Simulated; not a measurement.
# Sb4Zr4Pd3Pt, r2SCAN with spin-orbit coupling: a self-consistent calculation at fixed positions

Program: an electronic-structure code (development build), plane waves with its own PAW datasets. The cell is a crystal's, with a point defect. It was generated, and needn't be a real material.

## Input

Lengths are in Å, energies in eV and positions fractional. Keys for the starting density, mixing and convergence are left out.

```yaml
crystal:
  lattice:
    - [6.829107, 0.079123, 0.157493]
    - [0.049803, 4.116814, -0.004219]
    - [0.181901, -0.007741, 7.952695]
  atoms:
    - { symbol: Sb, position: [0.257345, 0.256076, 0.113309] }
    - { symbol: Sb, position: [0.249504, 0.743676, 0.618013] }
    - { symbol: Sb, position: [0.746814, 0.250551, 0.386801] }
    - { symbol: Sb, position: [0.74361, 0.758836, 0.896943] }
    - { symbol: Zr, position: [0.516343, 0.258041, 0.701874] }
    - { symbol: Zr, position: [0.971824, 0.742636, 0.1981] }
    - { symbol: Zr, position: [0.016397, 0.243749, 0.811224] }
    - { symbol: Zr, position: [0.489516, 0.736488, 0.299066] }
    - { symbol: Pd, position: [0.653155, 0.233487, 0.076362] }
    - { symbol: Pd, position: [0.85186, 0.746499, 0.56514] }
    - { symbol: Pt, position: [0.157916, 0.250985, 0.432201] }
    - { symbol: Pd, position: [0.346235, 0.752288, 0.926732] }
kpoints:
  mp_grid: { grid: [3, 5, 3], shift: [0.5, 0.0, 0.5] }
magnetization:
  noncollinear: true
  spin_orbit: true
scf:
  occupations: { method: fermi_dirac, width: 0.0927 }
hamiltonian:
  pseudopotentials: { kind: paw_fr }
  xc: r2scan
basis:
  ecutwfc: 500
```

## Result

- Free energy: -76169.2886 eV per cell, -6347.4407 eV per atom (its zero depends on the PAW datasets)
- Energy extrapolated to zero smearing: -76169.2127 eV per cell
- Valence electrons: 180
- k-points at the start of the run: 23
- Spin: spinor wavefunctions, with every site's spin moment under 0.01 μB

Electrons near each atom are the smooth valence density's integral over a sphere (radii in Å: Sb 1.40, Zr 1.40, Pd 1.40, Pt 1.40). The spheres may overlap, only waves up to 11 Å⁻¹ are summed, and the values aren't ionic charges.

| Atom | Electrons |
|---|---|
| Sb 1 | 13.53 |
| Sb 2 | 13.55 |
| Sb 3 | 13.56 |
| Sb 4 | 13.54 |
| Zr 5 | 10.04 |
| Zr 6 | 10.05 |
| Zr 7 | 10.03 |
| Zr 8 | 10.06 |
| Pd 9 | 17.71 |
| Pd 10 | 17.53 |
| Pt 11 | 17.20 |
| Pd 12 | 17.65 |

Long-wave Fourier components of the smooth valence density, as its integral over the cell times exp(-iG·r), in electrons:

| h k l | d, Å | Re | Im |
|---|---|---|---|
| 0 0 1 | 7.946 | 1.22 | -1.06 |
| 1 0 0 | 6.822 | -1.55 | 0.71 |
| 1 0 1 | 5.298 | -17.3 | 0.94 |
| 1 0 -1 | 5.063 | -23.5 | -0.31 |
| 0 1 0 | 4.116 | -0.17 | 0.56 |
| 0 0 2 | 3.973 | 17.4 | 0.01 |
| 0 1 -1 | 3.659 | 24.4 | -0.81 |
| 0 1 1 | 3.651 | -19.3 | 0.27 |
| 1 1 0 | 3.562 | -0.45 | 3.26 |
| 1 0 2 | 3.504 | -2.90 | 1.17 |
| 1 -1 0 | 3.488 | 0.03 | 0.78 |
| 2 0 0 | 3.411 | -30.5 | 1.28 |
| 1 0 -2 | 3.367 | 6.19 | 1.13 |
| 1 1 1 | 3.277 | 7.07 | 1.75 |

This state isn't known to be the ground state.
